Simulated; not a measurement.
# Tl4Sb4Ta8, r2SCAN: a self-consistent calculation at fixed positions

Program: an electronic-structure code (development build), plane waves with its own PAW datasets. The cell is a known structure type with other elements put in, at an estimated volume. It was generated, and needn't be a real material.

## Input

Lengths are in Å, energies in eV and positions fractional. Keys for the starting density, mixing and convergence are left out.

```yaml
crystal:
  lattice:
    - [6.013835, 0.0, 0.0]
    - [-1.412441, 6.017253, 0.0]
    - [-1.696495, -2.746573, 11.169782]
  atoms:
    - { symbol: Tl, position: [0.5616, 0.3084, 0.6619] }
    - { symbol: Tl, position: [0.4384, 0.6916, 0.3381] }
    - { symbol: Tl, position: [0.1056, 0.2846, 0.918] }
    - { symbol: Tl, position: [0.8944, 0.7154, 0.082] }
    - { symbol: Sb, position: [0.5961, 0.2163, 0.1583] }
    - { symbol: Sb, position: [0.4039, 0.7837, 0.8417] }
    - { symbol: Sb, position: [0.0359, 0.2156, 0.407] }
    - { symbol: Sb, position: [0.9641, 0.7844, 0.593] }
    - { symbol: Ta, position: [0.412, 0.82, 0.0956] }
    - { symbol: Ta, position: [0.588, 0.18, 0.9044] }
    - { symbol: Ta, position: [0.001, 0.222, 0.1769] }
    - { symbol: Ta, position: [0.999, 0.778, 0.8231] }
    - { symbol: Ta, position: [0.632, 0.221, 0.3806] }
    - { symbol: Ta, position: [0.368, 0.779, 0.6194] }
    - { symbol: Ta, position: [0.985, 0.811, 0.3603] }
    - { symbol: Ta, position: [0.015, 0.189, 0.6397] }
kpoints:
  mp_grid: { grid: [3, 3, 2], shift: [0.5, 0.5, 0.5] }
magnetization:
  spin_polarized: false
scf:
  occupations: { method: fermi_dirac, width: 0.0524 }
  lower_state_search: "off"
hamiltonian:
  pseudopotentials: { kind: paw }
  xc: r2scan
basis:
  ecutwfc: 500
```

## Result

- Free energy: -151361.2216 eV per cell, -9460.0763 eV per atom (its zero depends on the PAW datasets)
- Energy extrapolated to zero smearing: -151361.1799 eV per cell
- Valence electrons: 216
- k-points at the start of the run: 9
- Spin: not polarised

Electrons near each atom are the smooth valence density's integral over a sphere (radii in Å: Tl 1.40, Sb 1.40, Ta 1.40). The spheres may overlap, only waves up to 11 Å⁻¹ are summed, and the values aren't ionic charges.

| Atom | Electrons |
|---|---|
| Tl 1 | 11.35 |
| Tl 2 | 11.35 |
| Tl 3 | 11.36 |
| Tl 4 | 11.36 |
| Sb 5 | 13.79 |
| Sb 6 | 13.79 |
| Sb 7 | 13.75 |
| Sb 8 | 13.75 |
| Ta 9 | 11.08 |
| Ta 10 | 11.08 |
| Ta 11 | 11.11 |
| Ta 12 | 11.11 |
| Ta 13 | 11.13 |
| Ta 14 | 11.13 |
| Ta 15 | 11.08 |
| Ta 16 | 11.08 |

Long-wave Fourier components of the smooth valence density, as its integral over the cell times exp(-iG·r), in electrons:

| h k l | d, Å | Re | Im |
|---|---|---|---|
| 0 0 1 | 11.170 | -2.31 | 0.00 |
| 0 1 0 | 5.843 | 23.1 | 0.00 |
| 0 1 -1 | 5.775 | 13.6 | 0.00 |
| 1 0 0 | 5.737 | 10.8 | 0.00 |
| 0 0 2 | 5.585 | -6.49 | 0.00 |
| 1 0 -1 | 5.576 | -29.5 | 0.00 |
| 1 -1 0 | 4.775 | -19.3 | 0.00 |
| 0 1 1 | 4.734 | -13.7 | 0.00 |
| 1 0 1 | 4.733 | -1.11 | 0.00 |
| 0 1 -2 | 4.627 | -1.87 | 0.00 |
| 1 0 -2 | 4.474 | 2.28 | 0.00 |
| 1 -1 1 | 4.437 | -6.45 | 0.00 |
| 1 -1 -1 | 4.346 | -23.7 | 0.00 |
| 1 1 -1 | 3.781 | -17.5 | 0.00 |

This state isn't known to be the ground state.
